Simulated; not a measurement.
# Cs2Cu4Mg, a composed functional: a self-consistent calculation at fixed positions

Program: an electronic-structure code (development build), plane waves with its own PAW datasets. The cell is a known structure type with other elements put in, at an estimated volume. It was generated, and needn't be a real material.

## Input

Lengths are in Å, energies in eV and positions fractional. Keys for the starting density, mixing and convergence are left out.

```yaml
crystal:
  lattice:
    - [0.0, 4.590852, 0.0]
    - [4.590852, 0.0, 0.0]
    - [2.295426, 2.295426, -7.83643]
  atoms:
    - { symbol: Cs, position: [0.358, 0.358, 0.284] }
    - { symbol: Cs, position: [0.642, 0.642, 0.716] }
    - { symbol: Cu, position: [0.5, 0.0, 0.0] }
    - { symbol: Cu, position: [0.0, 0.5, 0.0] }
    - { symbol: Mg, position: [0.0, 0.0, 0.0] }
    - { symbol: Cu, position: [0.137, 0.137, 0.726] }
    - { symbol: Cu, position: [0.863, 0.863, 0.274] }
kpoints:
  mp_grid: { grid: [4, 4, 3], shift: [0.5, 0.5, 0.0] }
magnetization:
  spin_polarized: false
scf:
  occupations: { method: fermi_dirac }
  lower_state_search: "off"
hamiltonian:
  pseudopotentials: { kind: paw }
  xc: { exchange: { pbe: 0.81, rpbe: 0.19 }, correlation: pbesol }
basis:
  ecutwfc: 420
```

## Result

- Free energy: -39812.1751 eV per cell, -5687.4536 eV per atom (its zero depends on the PAW datasets)
- Energy extrapolated to zero smearing: -39812.1453 eV per cell
- Valence electrons: 104
- k-points at the start of the run: 16
- Spin: not polarised

Electrons near each atom are the smooth valence density's integral over a sphere (radii in Å: Cs 1.40, Cu 1.40, Mg 1.40). The spheres may overlap, only waves up to 11 Å⁻¹ are summed, and the values aren't ionic charges.

| Atom | Electrons |
|---|---|
| Cs 1 | 6.77 |
| Cs 2 | 6.77 |
| Cu 3 | 18.51 |
| Cu 4 | 18.51 |
| Mg 5 | 9.96 |
| Cu 6 | 18.42 |
| Cu 7 | 18.42 |

Long-wave Fourier components of the smooth valence density, as its integral over the cell times exp(-iG·r), in electrons:

| h k l | d, Å | Re | Im |
|---|---|---|---|
| 0 0 1 | 7.836 | 37.2 | 0.00 |
| 0 1 0 | 4.406 | 23.5 | 0.00 |
| 0 1 1 | 4.406 | 23.5 | 0.00 |
| 1 0 0 | 4.406 | 23.5 | 0.00 |
| 1 0 1 | 4.406 | 23.5 | 0.00 |
| 0 0 2 | 3.918 | 0.98 | 0.00 |
| 0 1 2 | 3.449 | -11.8 | 0.00 |
| 0 1 -1 | 3.449 | -11.8 | 0.00 |
| 1 0 2 | 3.449 | -11.8 | 0.00 |
| 1 0 -1 | 3.449 | -11.8 | 0.00 |
| 1 1 1 | 3.246 | 14.3 | 0.00 |
| 1 -1 0 | 3.246 | 14.3 | 0.00 |
| 1 1 0 | 2.999 | -27.7 | 0.00 |
| 1 1 2 | 2.999 | -27.7 | 0.00 |

This state isn't known to be the ground state.
